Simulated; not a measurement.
# BaSm2NiO5, a composed functional: a self-consistent calculation at fixed positions

Program: an electronic-structure code (development build), plane waves with its own PAW datasets. The cell is a known structure type with other elements put in, at an estimated volume. It was generated, and needn't be a real material.

## Input

Lengths are in Å, energies in eV and positions fractional. Keys for the starting density, mixing and convergence are left out.

```yaml
crystal:
  lattice:
    - [0.0, 5.94091944, 0.0]
    - [3.81233349, 0.0, 0.0]
    - [1.90616624, 2.97046023, -5.88908847]
  atoms:
    - { symbol: Ba, position: [0.0, 0.0, 0.0] }
    - { symbol: Sm, position: [0.7033, 0.2033, 0.5934] }
    - { symbol: Sm, position: [0.2967, 0.7967, 0.4066] }
    - { symbol: Ni, position: [0.5, 0.5, 0.0] }
    - { symbol: O, position: [0.5, 0.0, 0.0] }
    - { symbol: O, position: [0.11, 0.353, 0.294] }
    - { symbol: O, position: [0.596, 0.353, 0.294] }
    - { symbol: O, position: [0.89, 0.647, 0.706] }
    - { symbol: O, position: [0.404, 0.647, 0.706] }
kpoints:
  mp_grid: { grid: [4, 5, 3], shift: [0.0, 0.5, 0.5] }
magnetization:
  spin_polarized: false
scf:
  occupations: { method: gaussian, width: 0.1678 }
  lower_state_search: "off"
hamiltonian:
  pseudopotentials: { kind: paw }
  xc:
    exchange: { pbe: { weight: 1.0, kappa: 1.171, mu: 0.1855 } }
    correlation: { pbe: { weight: 1.0, beta: 0.0381 } }
basis:
  ecutwfc: 420
```

## Result

- Free energy: -31067.1069 eV per cell, -3451.9008 eV per atom (its zero depends on the PAW datasets)
- Energy extrapolated to zero smearing: -31066.7082 eV per cell
- Valence electrons: 90
- k-points at the start of the run: 31
- Spin: not polarised

Electrons near each atom are the smooth valence density's integral over a sphere (radii in Å: Ba 1.40, Sm 1.40, Ni 1.38, O 0.95). The spheres may overlap, only waves up to 11 Å⁻¹ are summed, and the values aren't ionic charges.

| Atom | Electrons |
|---|---|
| Ba 1 | 7.36 |
| Sm 2 | 13.78 |
| Sm 3 | 13.78 |
| Ni 4 | 17.86 |
| O 5 | 5.71 |
| O 6 | 5.61 |
| O 7 | 5.61 |
| O 8 | 5.61 |
| O 9 | 5.61 |

Long-wave Fourier components of the smooth valence density, as its integral over the cell times exp(-iG·r), in electrons:

| h k l | d, Å | Re | Im |
|---|---|---|---|
| 0 0 1 | 5.889 | 1.26 | 0.00 |
| 1 0 1 | 5.304 | -23.0 | 0.00 |
| 1 0 0 | 5.304 | -23.0 | 0.00 |
| 0 1 0 | 3.627 | -11.3 | 0.00 |
| 0 1 1 | 3.627 | -11.3 | 0.00 |
| 1 0 2 | 3.275 | 0.48 | 0.00 |
| 1 0 -1 | 3.275 | 0.48 | 0.00 |
| 1 1 1 | 3.208 | -4.66 | 0.00 |
| 1 -1 0 | 3.208 | -4.66 | 0.00 |
| 2 0 1 | 2.970 | 20.4 | 0.00 |
| 0 0 2 | 2.945 | 12.6 | 0.00 |
| 1 1 0 | 2.817 | 25.3 | 0.00 |
| 1 -1 1 | 2.817 | 25.3 | 0.00 |
| 1 -1 -1 | 2.817 | 25.3 | 0.00 |

This state isn't known to be the ground state.
